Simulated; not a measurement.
# Sr2O6NH2, r2SCAN: a self-consistent calculation at fixed positions

Program: an electronic-structure code (development build), plane waves with its own PAW datasets. The cell is a crystal's, with a point defect. It was generated, and needn't be a real material.

## Input

Lengths are in Å, energies in eV and positions fractional. Keys for the starting density, mixing and convergence are left out.

```yaml
crystal:
  lattice:
    - [3.353918, 5.773496, 0.015567]
    - [-3.429176, 5.816947, 0.008279]
    - [0.003927, 0.007419, 3.612368]
  atoms:
    - { symbol: Sr, position: [0.661969, 0.675722, 0.032175] }
    - { symbol: Sr, position: [0.345552, 0.330829, 0.982742] }
    - { symbol: O, position: [0.994427, 0.197842, 0.995506] }
    - { symbol: O, position: [0.177517, 0.820871, 0.000793] }
    - { symbol: O, position: [0.810107, 0.99239, 0.031645] }
    - { symbol: "N", position: [0.984801, 0.016259, 0.005628] }
    - { symbol: O, position: [0.454372, 0.007051, 0.484419] }
    - { symbol: O, position: [0.977711, 0.547378, 0.48569] }
    - { symbol: O, position: [0.538148, 0.461374, 0.511446] }
    - { symbol: H, position: [0.304028, 1.1e-05, 0.493586] }
    - { symbol: H, position: [0.020265, 0.686187, 0.502012] }
kpoints:
  mp_grid: { grid: [3, 3, 5], shift: [0.5, 0.5, 0.0] }
magnetization:
  spin_polarized: false
scf:
  occupations: { method: methfessel_paxton, width: 0.0867 }
  lower_state_search: "off"
hamiltonian:
  pseudopotentials: { kind: paw }
  xc: r2scan
basis:
  ecutwfc: 500
```

## Result

- Free energy: -10938.5536 eV per cell, -994.4140 eV per atom (its zero depends on the PAW datasets)
- Energy extrapolated to zero smearing: -10938.5519 eV per cell
- Valence electrons: 63
- k-points at the start of the run: 23
- Spin: not polarised

Electrons near each atom are the smooth valence density's integral over a sphere (radii in Å: Sr 1.40, O 0.95, N 1.02, H 0.66). The spheres may overlap, only waves up to 11 Å⁻¹ are summed, and the values aren't ionic charges.

| Atom | Electrons |
|---|---|
| Sr 1 | 8.02 |
| Sr 2 | 8.00 |
| O 3 | 5.95 |
| O 4 | 5.87 |
| O 5 | 5.97 |
| N 6 | 6.48 |
| O 7 | 5.78 |
| O 8 | 5.70 |
| O 9 | 5.43 |
| H 10 | 0.92 |
| H 11 | 0.78 |

Long-wave Fourier components of the smooth valence density, as its integral over the cell times exp(-iG·r), in electrons:

| h k l | d, Å | Re | Im |
|---|---|---|---|
| 0 1 0 | 5.887 | 1.87 | 0.55 |
| 1 0 0 | 5.821 | 0.95 | 0.67 |
| 1 1 0 | 5.795 | 0.03 | -0.03 |
| 0 0 1 | 3.612 | 12.8 | -2.10 |
| 1 -1 0 | 3.391 | 8.73 | -1.29 |
| 1 2 0 | 3.376 | 7.63 | -0.41 |
| 2 1 0 | 3.338 | 8.01 | -1.28 |
| 0 1 1 | 3.079 | 11.9 | -1.92 |
| 0 1 -1 | 3.079 | 8.54 | 0.43 |
| 1 0 1 | 3.075 | 11.7 | 0.30 |
| 1 1 1 | 3.071 | 10.4 | 1.70 |
| 1 0 -1 | 3.064 | 7.95 | 1.07 |
| 1 1 -1 | 3.060 | 11.1 | -0.47 |
| 0 2 0 | 2.943 | 7.97 | -0.42 |

This state isn't known to be the ground state.
